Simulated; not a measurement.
# Br2, PBE: a self-consistent calculation at fixed positions

Program: an electronic-structure code (development build), plane waves with its own PAW datasets. The system is an isolated atom, molecule or cluster in a periodic box.

## Input

Lengths are in Å, energies in eV and positions fractional. Keys for the starting density, mixing and convergence are left out.

```yaml
crystal:
  lattice:
    - [12.921206, 0.0, 0.0]
    - [0.0, 12.914126, 0.0]
    - [0.0, 0.0, 10.141718]
  atoms:
    - { symbol: Br, position: [0.349546, 0.135092, 0.331339] }
    - { symbol: Br, position: [0.546576, 0.011025, 0.352518] }
kpoints:
  mp_grid: { grid: [1, 1, 1], shift: [0.0, 0.0, 0.0] }
magnetization:
  spin_polarized: false
scf:
  occupations: { method: fermi_dirac }
  lower_state_search: "off"
hamiltonian:
  pseudopotentials: { kind: paw }
  xc: pbe
basis:
  ecutwfc: 420
```

## Result

- Free energy: -5564.7510 eV per cell, -2782.3755 eV per atom (its zero depends on the PAW datasets)
- Energy extrapolated to zero smearing: -5564.6621 eV per cell
- Valence electrons: 14
- k-points at the start of the run: 1
- Spin: not polarised

Electrons near each atom are the smooth valence density's integral over a sphere (radii in Å: Br 1.40). The spheres may overlap, only waves up to 11 Å⁻¹ are summed, and the values aren't ionic charges.

| Atom | Electrons |
|---|---|
| Br 1 | 5.71 |
| Br 2 | 5.71 |

Long-wave Fourier components of the smooth valence density, as its integral over the cell times exp(-iG·r), in electrons:

| h k l | d, Å | Re | Im |
|---|---|---|---|
| 1 0 0 | 12.921 | -10.3 | -3.49 |
| 0 1 0 | 12.914 | 11.0 | -5.45 |
| 0 0 1 | 10.142 | -6.99 | -10.7 |
| 1 1 0 | 9.134 | -12.2 | 1.62 |
| 1 -1 0 | 9.134 | -4.85 | -4.85 |
| 1 0 1 | 7.978 | 2.37 | 9.21 |
| 1 0 -1 | 7.978 | 8.19 | -6.45 |
| 0 1 1 | 7.976 | -9.96 | -5.89 |
| 0 1 -1 | 7.976 | -1.30 | 10.9 |
| 1 1 1 | 6.787 | 7.22 | 8.39 |
| 1 1 -1 | 6.787 | 4.91 | -10.3 |
| 1 -1 1 | 6.787 | -1.16 | 5.52 |
| 1 -1 -1 | 6.787 | 6.77 | -1.43 |
| 2 0 0 | 6.461 | 3.06 | 2.34 |

This state isn't known to be the ground state.
